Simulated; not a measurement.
# SnSe4Cu2HgReNiO6Sr2, PBE: a self-consistent calculation at fixed positions

Program: an electronic-structure code (development build), plane waves with its own PAW datasets. The cell is a stack of two films. It was generated, and needn't be a real material.

## Input

Lengths are in Å, energies in eV and positions fractional. Keys for the starting density, mixing and convergence are left out.

```yaml
crystal:
  lattice:
    - [5.712349, -0.021372, 0.083593]
    - [0.021372, -5.892683, -0.268475]
    - [0.148839, 0.478026, 9.497783]
  atoms:
    - { symbol: Sn, position: [0.073949, 0.424963, 0.358221] }
    - { symbol: Se, position: [0.826703, 0.190617, 0.204018] }
    - { symbol: Se, position: [0.834731, 0.653013, 0.523404] }
    - { symbol: Se, position: [0.304186, 0.681368, 0.193336] }
    - { symbol: Se, position: [0.321681, 0.180533, 0.527333] }
    - { symbol: Cu, position: [0.569136, 0.431778, 0.058618] }
    - { symbol: Cu, position: [0.0777, 0.931763, 0.070336] }
    - { symbol: Hg, position: [0.560103, 0.936432, 0.35914] }
    - { symbol: Re, position: [0.482195, 0.535737, 0.721519] }
    - { symbol: Ni, position: [0.975839, 0.035746, 0.702782] }
    - { symbol: O, position: [0.243339, 0.26153, 0.699974] }
    - { symbol: O, position: [0.736442, 0.301938, 0.715015] }
    - { symbol: O, position: [0.696903, 0.807929, 0.70076] }
    - { symbol: O, position: [0.204363, 0.74331, 0.69494] }
    - { symbol: O, position: [0.48992, 0.527819, 0.895698] }
    - { symbol: O, position: [0.96322, 0.045078, 0.900101] }
    - { symbol: Sr, position: [0.471651, 0.022894, 0.902317] }
    - { symbol: Sr, position: [0.972357, 0.528991, 0.895295] }
kpoints:
  mp_grid: { grid: [3, 3, 2], shift: [0.5, 0.0, 0.0] }
magnetization:
  spin_polarized: false
scf:
  occupations: { method: fermi_dirac }
  lower_state_search: "off"
hamiltonian:
  pseudopotentials: { kind: paw }
  xc: pbe
basis:
  ecutwfc: 420
```

## Result

- Free energy: -82159.1870 eV per cell, -4564.3993 eV per atom (its zero depends on the PAW datasets)
- Energy extrapolated to zero smearing: -82159.0192 eV per cell
- Valence electrons: 225
- k-points at the start of the run: 10
- Spin: not polarised

Electrons near each atom are the smooth valence density's integral over a sphere (radii in Å: Sn 1.40, Se 1.40, Cu 1.40, Hg 1.40, Re 1.40, Ni 1.38, O 0.95, Sr 1.40). The spheres may overlap, only waves up to 11 Å⁻¹ are summed, and the values aren't ionic charges.

| Atom | Electrons |
|---|---|
| Sn 1 | 12.50 |
| Se 2 | 15.21 |
| Se 3 | 15.26 |
| Se 4 | 15.19 |
| Se 5 | 15.75 |
| Cu 6 | 19.05 |
| Cu 7 | 18.83 |
| Hg 8 | 18.71 |
| Re 9 | 14.60 |
| Ni 10 | 17.81 |
| O 11 | 5.83 |
| O 12 | 5.65 |
| O 13 | 5.69 |
| O 14 | 5.57 |
| O 15 | 6.01 |
| O 16 | 5.61 |
| Sr 17 | 8.05 |
| Sr 18 | 8.06 |

Long-wave Fourier components of the smooth valence density, as its integral over the cell times exp(-iG·r), in electrons:

| h k l | d, Å | Re | Im |
|---|---|---|---|
| 0 0 1 | 9.463 | 2.47 | 6.92 |
| 0 1 0 | 5.872 | 6.21 | -1.35 |
| 1 0 0 | 5.710 | 0.38 | 1.02 |
| 0 1 -1 | 5.218 | -7.29 | 2.26 |
| 1 0 1 | 4.957 | -2.54 | 3.96 |
| 1 0 -1 | 4.824 | 1.16 | -6.10 |
| 0 1 1 | 4.788 | -1.92 | -1.39 |
| 0 0 2 | 4.731 | -12.6 | -23.6 |
| 1 1 0 | 4.113 | 30.4 | -5.05 |
| 1 -1 0 | 4.074 | 20.1 | -0.28 |
| 0 1 -2 | 3.870 | -5.59 | 0.70 |
| 1 -1 1 | 3.868 | 19.1 | 33.1 |
| 1 1 -1 | 3.836 | 68.6 | -2.38 |
| 1 1 1 | 3.712 | 70.3 | 1.13 |

This state isn't known to be the ground state.
